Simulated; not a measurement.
# Nb2Pt4Pr4, r2SCAN: a self-consistent calculation at fixed positions

Program: an electronic-structure code (development build), plane waves with its own PAW datasets. The cell is a known structure type with other elements put in, then strained and with its atoms displaced. It was generated, and needn't be a real material.

## Input

Lengths are in Å, energies in eV and positions fractional. Keys for the starting density, mixing and convergence are left out.

```yaml
crystal:
  lattice:
    - [7.799031, -0.028829, 0.037305]
    - [-0.028829, 7.588138, -0.02782]
    - [0.018167, -0.013548, 3.783062]
  atoms:
    - { symbol: Nb, position: [0.000592, 0.01218, 0.997187], spin: 1.0 }
    - { symbol: Nb, position: [0.502462, 0.504352, 0.987941], spin: 1.0 }
    - { symbol: Pt, position: [0.382402, 0.872006, 0.016794], spin: 0.0 }
    - { symbol: Pt, position: [0.124743, 0.375629, 0.972013], spin: 0.0 }
    - { symbol: Pt, position: [0.629532, 0.121681, 0.980416], spin: 0.0 }
    - { symbol: Pt, position: [0.871669, 0.620626, 0.000452], spin: 0.0 }
    - { symbol: Pr, position: [0.17454, 0.655761, 0.514636], spin: 2.0 }
    - { symbol: Pr, position: [0.32705, 0.172075, 0.497366], spin: 2.0 }
    - { symbol: Pr, position: [0.82541, 0.335992, 0.497277], spin: 2.0 }
    - { symbol: Pr, position: [0.680069, 0.828489, 0.482252], spin: 2.0 }
kpoints:
  mp_grid: { grid: [3, 3, 5], shift: [0.5, 0.0, 0.5] }
magnetization:
  spin_polarized: true
scf:
  occupations: { method: fermi_dirac, width: 0.0111 }
hamiltonian:
  pseudopotentials: { kind: paw }
  xc: r2scan
basis:
  ecutwfc: 500
```

## Result

- Free energy: -87075.1052 eV per cell, -8707.5105 eV per atom (its zero depends on the PAW datasets)
- Energy extrapolated to zero smearing: -87075.1037 eV per cell
- Valence electrons: 150
- k-points at the start of the run: 23
- Spin: collinear
- Total spin moment of the cell: about 13.5 μB

Electrons near each atom are the smooth valence density's integral over a sphere (radii in Å: Nb 1.40, Pt 1.40, Pr 1.40). The spheres may overlap, only waves up to 11 Å⁻¹ are summed, and the values aren't ionic charges. The spin moments are the program's own, from other spheres that don't overlap.

| Atom | Electrons | Spin moment, μB |
|---|---|---|
| Nb 1 | 11.09 | 1.53 |
| Nb 2 | 11.10 | 1.43 |
| Pt 3 | 17.15 | 0.02 |
| Pt 4 | 17.23 | -0.02 |
| Pt 5 | 17.17 | 0.01 |
| Pt 6 | 17.20 | -0.02 |
| Pr 7 | 10.55 | 2.09 |
| Pr 8 | 10.53 | 2.09 |
| Pr 9 | 10.57 | 2.07 |
| Pr 10 | 10.56 | 2.07 |

Long-wave Fourier components of the smooth valence density, as its integral over the cell times exp(-iG·r), in electrons:

| h k l | d, Å | Re | Im |
|---|---|---|---|
| 1 0 0 | 7.799 | -0.19 | 1.52 |
| 0 1 0 | 7.588 | -1.81 | -0.71 |
| 1 -1 0 | 5.459 | -18.1 | 2.93 |
| 1 1 0 | 5.418 | -19.7 | -1.27 |
| 2 0 0 | 3.899 | -1.01 | 0.04 |
| 0 2 0 | 3.794 | 3.02 | -2.05 |
| 0 0 1 | 3.783 | 39.1 | 2.88 |
| 2 -1 0 | 3.479 | 16.7 | -0.21 |
| 2 1 0 | 3.458 | -14.6 | 0.26 |
| 1 -2 0 | 3.422 | -12.6 | 1.73 |
| 1 0 1 | 3.416 | 0.33 | 2.49 |
| 1 2 0 | 3.402 | 14.9 | -0.54 |
| 0 1 -1 | 3.395 | -2.80 | 2.58 |
| 1 0 -1 | 3.391 | -1.24 | -0.63 |

This state isn't known to be the ground state. An open f shell has many self-consistent states, and a run often ends in a higher one.
